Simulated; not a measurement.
# Ag2K2O2, r2SCAN: a self-consistent calculation at fixed positions

Program: an electronic-structure code (development build), plane waves with its own PAW datasets. The cell is a known structure type with other elements put in, at an estimated volume. It was generated, and needn't be a real material.

## Input

Lengths are in Å, energies in eV and positions fractional. Keys for the starting density, mixing and convergence are left out.

```yaml
crystal:
  lattice:
    - [0.0, 3.491838, 0.0]
    - [6.205462, -1.745919, 0.0]
    - [1.721637, 0.0, -5.812151]
  atoms:
    - { symbol: Ag, position: [0.362, 0.724, 0.851] }
    - { symbol: Ag, position: [0.638, 0.276, 0.149] }
    - { symbol: K, position: [0.128, 0.256, 0.654] }
    - { symbol: K, position: [0.872, 0.744, 0.346] }
    - { symbol: O, position: [0.748, 0.496, 0.76] }
    - { symbol: O, position: [0.252, 0.504, 0.24] }
kpoints:
  mp_grid: { grid: [5, 3, 3], shift: [0.5, 0.5, 0.5] }
magnetization:
  spin_polarized: false
scf:
  occupations: { method: cold, width: 0.0383 }
  lower_state_search: "off"
hamiltonian:
  pseudopotentials: { kind: paw }
  xc: r2scan
basis:
  ecutwfc: 500
```

## Result

- Free energy: -19427.1728 eV per cell, -3237.8621 eV per atom (its zero depends on the PAW datasets)
- Energy extrapolated to zero smearing: -19427.1733 eV per cell
- Valence electrons: 68
- k-points at the start of the run: 23
- Spin: not polarised

Electrons near each atom are the smooth valence density's integral over a sphere (radii in Å: Ag 1.40, K 1.40, O 0.95). The spheres may overlap, only waves up to 11 Å⁻¹ are summed, and the values aren't ionic charges.

| Atom | Electrons |
|---|---|
| Ag 1 | 17.89 |
| Ag 2 | 17.89 |
| K 3 | 7.94 |
| K 4 | 7.94 |
| O 5 | 5.53 |
| O 6 | 5.53 |

Long-wave Fourier components of the smooth valence density, as the integral over the cell of the density times exp(-iG·r), in electrons:

| h k l | d, Å | Re | Im |
|---|---|---|---|
| 0 1 0 | 5.950 | -17.7 | 0.00 |
| 0 0 1 | 5.812 | 12.2 | 0.00 |
| 0 1 1 | 4.913 | -17.3 | 0.00 |
| 0 1 -1 | 3.669 | 9.73 | 0.00 |
| 1 0 0 | 3.351 | -10.0 | 0.00 |
| 1 -1 0 | 3.351 | -10.0 | 0.00 |
| 0 2 1 | 3.019 | -2.63 | 0.00 |
| 1 0 1 | 3.009 | -1.24 | 0.00 |
| 1 -1 -1 | 3.009 | -1.24 | 0.00 |
| 0 2 0 | 2.975 | -25.0 | 0.00 |
| 0 1 2 | 2.964 | -22.7 | 0.00 |
| 0 0 2 | 2.906 | -19.8 | 0.00 |
| 1 0 -1 | 2.807 | -24.8 | 0.00 |
| 1 -1 1 | 2.807 | -24.8 | 0.00 |

This state isn't known to be the ground state.
